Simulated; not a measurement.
# Cs2Nd2Cd2P6, a composed functional: a self-consistent calculation at fixed positions

Program: an electronic-structure code (development build), plane waves with its own PAW datasets. The cell is a known structure type with other elements put in, at an estimated volume. It was generated, and needn't be a real material.

## Input

Lengths are in Å, energies in eV and positions fractional. Keys for the starting density, mixing and convergence are left out.

```yaml
crystal:
  lattice:
    - [4.206052, 0.0, 0.0]
    - [2.103026, -7.703016, 0.0]
    - [0.0, 0.0, -11.007199]
  atoms:
    - { symbol: Cs, position: [0.74648, 0.50704, 0.25] }
    - { symbol: Cs, position: [0.25352, 0.49296, 0.75] }
    - { symbol: Nd, position: [0.0, 0.0, 0.5] }
    - { symbol: Nd, position: [0.0, 0.0, 0.0] }
    - { symbol: Cd, position: [0.4604, 0.0792, 0.25] }
    - { symbol: Cd, position: [0.5396, 0.9208, 0.75] }
    - { symbol: P, position: [0.37369, 0.25262, 0.44882] }
    - { symbol: P, position: [0.62631, 0.74738, 0.94882] }
    - { symbol: P, position: [0.62631, 0.74738, 0.55118] }
    - { symbol: P, position: [0.37369, 0.25262, 0.05118] }
    - { symbol: P, position: [0.0644, 0.8712, 0.25] }
    - { symbol: P, position: [0.9356, 0.1288, 0.75] }
kpoints:
  mp_grid: { grid: [5, 3, 2], shift: [0.5, 0.5, 0.5] }
magnetization:
  spin_polarized: false
scf:
  occupations: { method: cold, width: 0.052 }
  lower_state_search: "off"
hamiltonian:
  pseudopotentials: { kind: paw }
  xc: { exchange: { slater: 0.31, pbe: 0.69 }, correlation: pbe }
basis:
  ecutwfc: 420
```

## Result

- Free energy: -46544.1543 eV per cell, -3878.6795 eV per atom (its zero depends on the PAW datasets)
- Energy extrapolated to zero smearing: -46544.1545 eV per cell
- Valence electrons: 116
- k-points at the start of the run: 8
- Spin: not polarised

Electrons near each atom are the smooth valence density's integral over a sphere (radii in Å: Cs 1.40, Nd 1.40, Cd 1.40, P 1.39). The spheres may overlap, only waves up to 11 Å⁻¹ are summed, and the values aren't ionic charges.

| Atom | Electrons |
|---|---|
| Cs 1 | 6.69 |
| Cs 2 | 6.69 |
| Nd 3 | 11.49 |
| Nd 4 | 11.49 |
| Cd 5 | 18.86 |
| Cd 6 | 18.86 |
| P 7 | 4.23 |
| P 8 | 4.23 |
| P 9 | 4.23 |
| P 10 | 4.23 |
| P 11 | 4.29 |
| P 12 | 4.29 |

Long-wave Fourier components of the smooth valence density, as its integral over the cell times exp(-iG·r), in electrons:

| h k l | d, Å | Re | Im |
|---|---|---|---|
| 0 1 0 | 7.703 | 48.0 | 0.00 |
| 0 1 1 | 6.311 | -15.9 | 0.00 |
| 0 1 -1 | 6.311 | 15.9 | 0.00 |
| 0 0 2 | 5.504 | -21.3 | 0.00 |
| 0 1 2 | 4.478 | -3.91 | 0.00 |
| 0 1 -2 | 4.478 | -3.91 | 0.00 |
| 1 0 0 | 4.058 | -16.0 | 0.00 |
| 1 1 0 | 4.058 | -16.0 | 0.00 |
| 0 2 0 | 3.852 | 31.5 | 0.00 |
| 1 0 1 | 3.807 | -3.24 | 0.00 |
| 1 0 -1 | 3.807 | 3.24 | 0.00 |
| 1 1 1 | 3.807 | 3.24 | 0.00 |
| 1 1 -1 | 3.807 | -3.24 | 0.00 |
| 0 2 1 | 3.635 | -20.8 | 0.00 |

This state isn't known to be the ground state.
